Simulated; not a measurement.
# Sb4Ni4Sm2, PBE: a self-consistent calculation at fixed positions

Program: an electronic-structure code (development build), plane waves with its own PAW datasets. The cell is strained, with displaced atoms. It was generated, and needn't be a real material.

## Input

Lengths are in Å, energies in eV and positions fractional. Keys for the starting density, mixing and convergence are left out.

```yaml
crystal:
  lattice:
    - [-2.039921, 6.280146, 4.915828]
    - [4.262306, 0.028607, 0.041985]
    - [2.097136, 2.032007, -4.81098]
  atoms:
    - { symbol: Sb, position: [0.18555, 0.368296, 0.406247] }
    - { symbol: Sb, position: [0.690757, 0.377899, 0.973951] }
    - { symbol: Sb, position: [0.296071, 0.56543, 0.054308] }
    - { symbol: Sb, position: [0.813179, 0.583081, 0.575868] }
    - { symbol: Ni, position: [0.379751, 0.237803, 0.883109] }
    - { symbol: Ni, position: [0.847594, 0.241311, 0.376531] }
    - { symbol: Ni, position: [0.141675, 0.767161, 0.622401] }
    - { symbol: Ni, position: [0.6112, 0.715749, 0.13282] }
    - { symbol: Sm, position: [0.993576, 0.980751, 0.027714] }
    - { symbol: Sm, position: [0.507788, 0.004251, 0.525425] }
kpoints:
  mp_grid: { grid: [3, 5, 4], shift: [0.5, 0.5, 0.0] }
magnetization:
  spin_polarized: false
scf:
  occupations: { method: fermi_dirac }
  lower_state_search: "off"
hamiltonian:
  pseudopotentials: { kind: paw }
  xc: pbe
basis:
  ecutwfc: 420
```

## Result

- Free energy: -65777.2313 eV per cell, -6577.7231 eV per atom (its zero depends on the PAW datasets)
- Energy extrapolated to zero smearing: -65776.4307 eV per cell
- Valence electrons: 164
- k-points at the start of the run: 31
- Spin: not polarised

Electrons near each atom are the smooth valence density's integral over a sphere (radii in Å: Sb 1.40, Ni 1.38, Sm 1.40). The spheres may overlap, only waves up to 11 Å⁻¹ are summed, and the values aren't ionic charges.

| Atom | Electrons |
|---|---|
| Sb 1 | 13.78 |
| Sb 2 | 13.87 |
| Sb 3 | 13.91 |
| Sb 4 | 13.66 |
| Ni 5 | 18.00 |
| Ni 6 | 18.32 |
| Ni 7 | 18.05 |
| Ni 8 | 18.12 |
| Sm 9 | 13.85 |
| Sm 10 | 13.82 |

Long-wave Fourier components of the smooth valence density, as its integral over the cell times exp(-iG·r), in electrons:

| h k l | d, Å | Re | Im |
|---|---|---|---|
| 1 0 0 | 7.710 | -3.17 | 0.93 |
| 0 0 1 | 5.047 | 2.20 | -4.66 |
| 1 0 -1 | 4.856 | -38.3 | 0.10 |
| 0 1 0 | 3.931 | -12.2 | -5.11 |
| 1 -1 -1 | 3.875 | -1.62 | 6.24 |
| 2 0 0 | 3.855 | -14.9 | -2.07 |
| 1 0 1 | 3.786 | -5.63 | -3.92 |
| 0 1 1 | 3.721 | -9.45 | 4.10 |
| 1 -1 0 | 3.707 | -0.78 | -4.59 |
| 2 0 -1 | 3.553 | 9.87 | -0.61 |
| 1 1 0 | 3.328 | 5.10 | 0.08 |
| 2 -1 -1 | 3.251 | 6.15 | 6.70 |
| 1 1 1 | 2.995 | -3.12 | 0.09 |
| 2 -1 0 | 2.955 | -1.94 | -5.25 |

This state isn't known to be the ground state.
